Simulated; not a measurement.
# Au4Al4Ca4, a composed functional: a self-consistent calculation at fixed positions

Program: an electronic-structure code (development build), plane waves with its own PAW datasets. The cell is a slab in vacuum. It was generated, and needn't be a real material.

## Input

Lengths are in Å, energies in eV and positions fractional. Keys for the starting density, mixing and convergence are left out.

```yaml
crystal:
  lattice:
    - [4.191391, 0.0, 0.0]
    - [-0.104751, 7.769006, 0.0]
    - [0.0, 0.0, 18.614919]
  atoms:
    - { symbol: Au, position: [0.288142, 0.388678, 0.347832] }
    - { symbol: Au, position: [0.80259, 0.880815, 0.318101] }
    - { symbol: Au, position: [0.281689, 0.113834, 0.151631] }
    - { symbol: Au, position: [0.76957, 0.612897, 0.109131] }
    - { symbol: Al, position: [0.277595, 0.423215, 0.091225] }
    - { symbol: Al, position: [0.765316, 0.925108, 0.171498] }
    - { symbol: Al, position: [0.296488, 0.0656, 0.29263] }
    - { symbol: Al, position: [0.808376, 0.563412, 0.378176] }
    - { symbol: Ca, position: [0.777791, 0.316999, 0.22626] }
    - { symbol: Ca, position: [0.248481, 0.825179, 0.041149] }
    - { symbol: Ca, position: [0.772535, 0.177171, 0.025427] }
    - { symbol: Ca, position: [0.283745, 0.687037, 0.241275] }
kpoints:
  mp_grid: { grid: [4, 3, 1], shift: [0.5, 0.0, 0.0] }
magnetization:
  spin_polarized: false
scf:
  occupations: { method: fermi_dirac }
  lower_state_search: "off"
hamiltonian:
  pseudopotentials: { kind: paw }
  xc: { exchange: r2scan, correlation: pbesol }
basis:
  ecutwfc: 500
```

## Result

- Free energy: -62182.3706 eV per cell, -5181.8642 eV per atom (its zero depends on the PAW datasets)
- Energy extrapolated to zero smearing: -62182.2624 eV per cell
- Valence electrons: 128
- k-points at the start of the run: 6
- Spin: not polarised

Electrons near each atom are the smooth valence density's integral over a sphere (radii in Å: Au 1.40, Al 1.40, Ca 1.40). The spheres may overlap, only waves up to 11 Å⁻¹ are summed, and the values aren't ionic charges.

| Atom | Electrons |
|---|---|
| Au 1 | 17.92 |
| Au 2 | 17.95 |
| Au 3 | 18.09 |
| Au 4 | 17.99 |
| Al 5 | 2.12 |
| Al 6 | 2.19 |
| Al 7 | 2.11 |
| Al 8 | 1.92 |
| Ca 9 | 8.49 |
| Ca 10 | 8.43 |
| Ca 11 | 8.37 |
| Ca 12 | 8.49 |

Long-wave Fourier components of the smooth valence density, as the integral over the cell of the density times exp(-iG·r), in electrons:

| h k l | d, Å | Re | Im |
|---|---|---|---|
| 0 0 1 | 18.615 | 28.8 | -91.9 |
| 0 0 2 | 9.307 | -23.8 | -16.0 |
| 0 1 0 | 7.769 | 0.30 | 0.56 |
| 0 1 1 | 7.170 | 7.22 | 2.85 |
| 0 1 -1 | 7.170 | 6.33 | 1.12 |
| 0 0 3 | 6.205 | 17.0 | -15.6 |
| 0 1 2 | 5.964 | 0.52 | -3.99 |
| 0 1 -2 | 5.964 | -2.03 | 5.41 |
| 0 1 3 | 4.848 | 0.95 | 13.3 |
| 0 1 -3 | 4.848 | -1.80 | -2.02 |
| 0 0 4 | 4.654 | -19.8 | -27.7 |
| 1 0 0 | 4.191 | 0.90 | -0.39 |
| 1 0 1 | 4.089 | -1.64 | 5.06 |
| 1 0 -1 | 4.089 | 2.69 | 5.28 |

This state isn't known to be the ground state.
